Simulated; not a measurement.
# SrTe, PBE: a self-consistent calculation at fixed positions

Program: an electronic-structure code (development build), plane waves with its own PAW datasets. The cell is a known structure type with other elements put in, at an estimated volume. It was generated, and needn't be a real material.

## Input

Lengths are in Å, energies in eV and positions fractional. Keys for the starting density, mixing and convergence are left out.

```yaml
crystal:
  lattice:
    - [0.0, 3.227061, 3.227061]
    - [3.227061, 0.0, 3.227061]
    - [3.227061, 3.227061, 0.0]
  atoms:
    - { symbol: Sr, position: [0.0, 0.0, 0.0] }
    - { symbol: Te, position: [0.5, 0.5, 0.5] }
kpoints:
  mp_grid: { grid: [5, 5, 5], shift: [0.0, 0.0, 0.0] }
magnetization:
  spin_polarized: false
scf:
  occupations: { method: fermi_dirac }
  lower_state_search: "off"
hamiltonian:
  pseudopotentials: { kind: paw }
  xc: pbe
basis:
  ecutwfc: 420
```

## Result

- Free energy: -10527.5534 eV per cell, -5263.7767 eV per atom (its zero depends on the PAW datasets)
- Energy extrapolated to zero smearing: -10527.5533 eV per cell
- Valence electrons: 26
- k-points at the start of the run: 10
- Spin: not polarised

Electrons near each atom are the smooth valence density's integral over a sphere (radii in Å: Sr 1.40, Te 1.40). The spheres may overlap, only waves up to 11 Å⁻¹ are summed, and the values aren't ionic charges.

| Atom | Electrons |
|---|---|
| Sr 1 | 8.06 |
| Te 2 | 14.29 |

Long-wave Fourier components of the smooth valence density, as its integral over the cell times exp(-iG·r), in electrons:

| h k l | d, Å | Re | Im |
|---|---|---|---|
| 0 0 1 | 3.726 | -5.42 | 0.00 |
| 0 1 0 | 3.726 | -5.42 | 0.00 |
| 1 0 0 | 3.726 | -5.42 | 0.00 |
| 1 1 1 | 3.726 | -5.42 | 0.00 |
| 0 1 1 | 3.227 | 15.1 | 0.00 |
| 1 0 1 | 3.227 | 15.1 | 0.00 |
| 1 1 0 | 3.227 | 15.1 | 0.00 |
| 0 1 -1 | 2.282 | 10.1 | 0.00 |
| 1 0 -1 | 2.282 | 10.1 | 0.00 |
| 1 1 2 | 2.282 | 10.1 | 0.00 |
| 1 2 1 | 2.282 | 10.1 | 0.00 |
| 1 -1 0 | 2.282 | 10.1 | 0.00 |
| 2 1 1 | 2.282 | 10.1 | 0.00 |
| 1 1 -1 | 1.946 | -3.51 | 0.00 |

This state isn't known to be the ground state.
